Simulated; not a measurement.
# NiSnTh, HSE06: a self-consistent calculation at fixed positions

Program: an electronic-structure code (development build), plane waves with its own PAW datasets. The cell is strained, with displaced atoms. It was generated, and needn't be a real material.

## Input

Lengths are in Å, energies in eV and positions fractional. Keys for the starting density, mixing and convergence are left out.

```yaml
crystal:
  lattice:
    - [-0.027751, 3.161537, 3.302985]
    - [3.338106, -0.070986, 3.34622]
    - [3.292126, 3.158793, -0.025006]
  atoms:
    - { symbol: Ni, position: [0.980342, 0.979903, 0.089449], spin: 2.0 }
    - { symbol: Sn, position: [0.243267, 0.214799, 0.308553], spin: 0.0 }
    - { symbol: Th, position: [0.744616, 0.726965, 0.819095], spin: 0.0 }
kpoints:
  mp_grid: { grid: [3, 3, 3], shift: [0, 0, 0] }
magnetization:
  spin_polarized: true
scf:
  occupations: { method: cold, width: 0.0103 }
hamiltonian:
  pseudopotentials: { kind: paw }
  xc: hse06
basis:
  ecutwfc: 420
```

## Result

The hybrid ran on the mesh above. Its free energy and density were then corrected to a 5×5×5 mesh, by adding the change that a PBE run showed between the two meshes.

- Free energy: -25104.2785 eV per cell, -8368.0928 eV per atom (its zero depends on the PAW datasets)
- Valence electrons: 44
- k-points at the start of the run: 14
- Spin: collinear, with every site's spin moment under 0.01 μB

Electrons near each atom are the smooth valence density's integral over a sphere (radii in Å: Ni 1.38, Sn 1.40, Th 1.40). The spheres may overlap, only waves up to 11 Å⁻¹ are summed, and the values aren't ionic charges.

| Atom | Electrons |
|---|---|
| Ni 1 | 17.83 |
| Sn 2 | 12.41 |
| Th 3 | 8.50 |

Long-wave Fourier components of the smooth valence density, as its integral over the cell times exp(-iG·r), in electrons:

| h k l | d, Å | Re | Im |
|---|---|---|---|
| 0 1 0 | 3.856 | 16.4 | -2.04 |
| 1 0 0 | 3.789 | 15.2 | -2.29 |
| 0 0 1 | 3.784 | 11.6 | -12.1 |
| 1 1 1 | 3.744 | 14.0 | -0.31 |
| 1 1 0 | 3.337 | 0.80 | 0.43 |
| 0 1 1 | 3.328 | -0.17 | -3.46 |
| 1 0 1 | 3.195 | 0.73 | -1.60 |
| 1 2 1 | 2.362 | 20.0 | -1.68 |
| 1 0 -1 | 2.350 | 16.8 | 10.9 |
| 0 1 -1 | 2.332 | 15.9 | 12.0 |
| 1 -1 0 | 2.331 | 19.9 | -1.36 |
| 2 1 1 | 2.284 | 19.3 | -2.95 |
| 1 1 2 | 2.279 | 14.2 | -12.8 |
| 1 2 0 | 2.022 | 7.66 | 7.48 |

This state isn't known to be the ground state.
